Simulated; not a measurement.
# Li, PBE: a self-consistent calculation at fixed positions

Program: an electronic-structure code (development build), plane waves with its own PAW datasets. The cell is a known structure type with other elements put in, at an estimated volume. It was generated, and needn't be a real material.

## Input

Lengths are in Å, energies in eV and positions fractional. Keys for the starting density, mixing and convergence are left out.

```yaml
crystal:
  lattice:
    - [0.0, 2.802637, 0.0]
    - [2.802637, 0.0, 0.0]
    - [1.401319, 1.401319, -2.352517]
  atoms:
    - { symbol: Li, position: [0.0, 0.0, 0.0] }
kpoints:
  mp_grid: { grid: [7, 7, 8], shift: [0.5, 0.5, 0.5] }
magnetization:
  spin_polarized: false
scf:
  occupations: { method: cold, width: 0.0398 }
  lower_state_search: "off"
hamiltonian:
  pseudopotentials: { kind: paw }
  xc: pbe
basis:
  ecutwfc: 420
```

## Result

- Free energy: -204.6565 eV per cell, -204.6565 eV per atom (its zero depends on the PAW datasets)
- Energy extrapolated to zero smearing: -204.6563 eV per cell
- Valence electrons: 3
- k-points at the start of the run: 112
- Spin: not polarised

Electrons near each atom are the smooth valence density's integral over a sphere (radii in Å: Li 1.40). The spheres may overlap, only waves up to 11 Å⁻¹ are summed, and the values aren't ionic charges.

| Atom | Electrons |
|---|---|
| Li 1 | 2.55 |

Long-wave Fourier components of the smooth valence density, as its integral over the cell times exp(-iG·r), in electrons:

| h k l | d, Å | Re | Im |
|---|---|---|---|
| 0 1 0 | 2.408 | 1.61 | 0.00 |
| 0 1 1 | 2.408 | 1.62 | 0.00 |
| 1 0 0 | 2.408 | 1.61 | 0.00 |
| 1 0 1 | 2.408 | 1.62 | 0.00 |
| 0 0 1 | 2.353 | 1.60 | 0.00 |
| 1 -1 0 | 1.982 | 1.49 | 0.00 |
| 1 1 1 | 1.982 | 1.49 | 0.00 |
| 1 -1 1 | 1.516 | 1.25 | 0.00 |
| 1 1 0 | 1.516 | 1.25 | 0.00 |
| 1 1 2 | 1.516 | 1.25 | 0.00 |
| 1 -1 -1 | 1.516 | 1.25 | 0.00 |
| 0 2 1 | 1.401 | 1.16 | 0.00 |
| 2 0 1 | 1.401 | 1.16 | 0.00 |
| 1 0 2 | 1.369 | 1.13 | 0.00 |

This state isn't known to be the ground state.
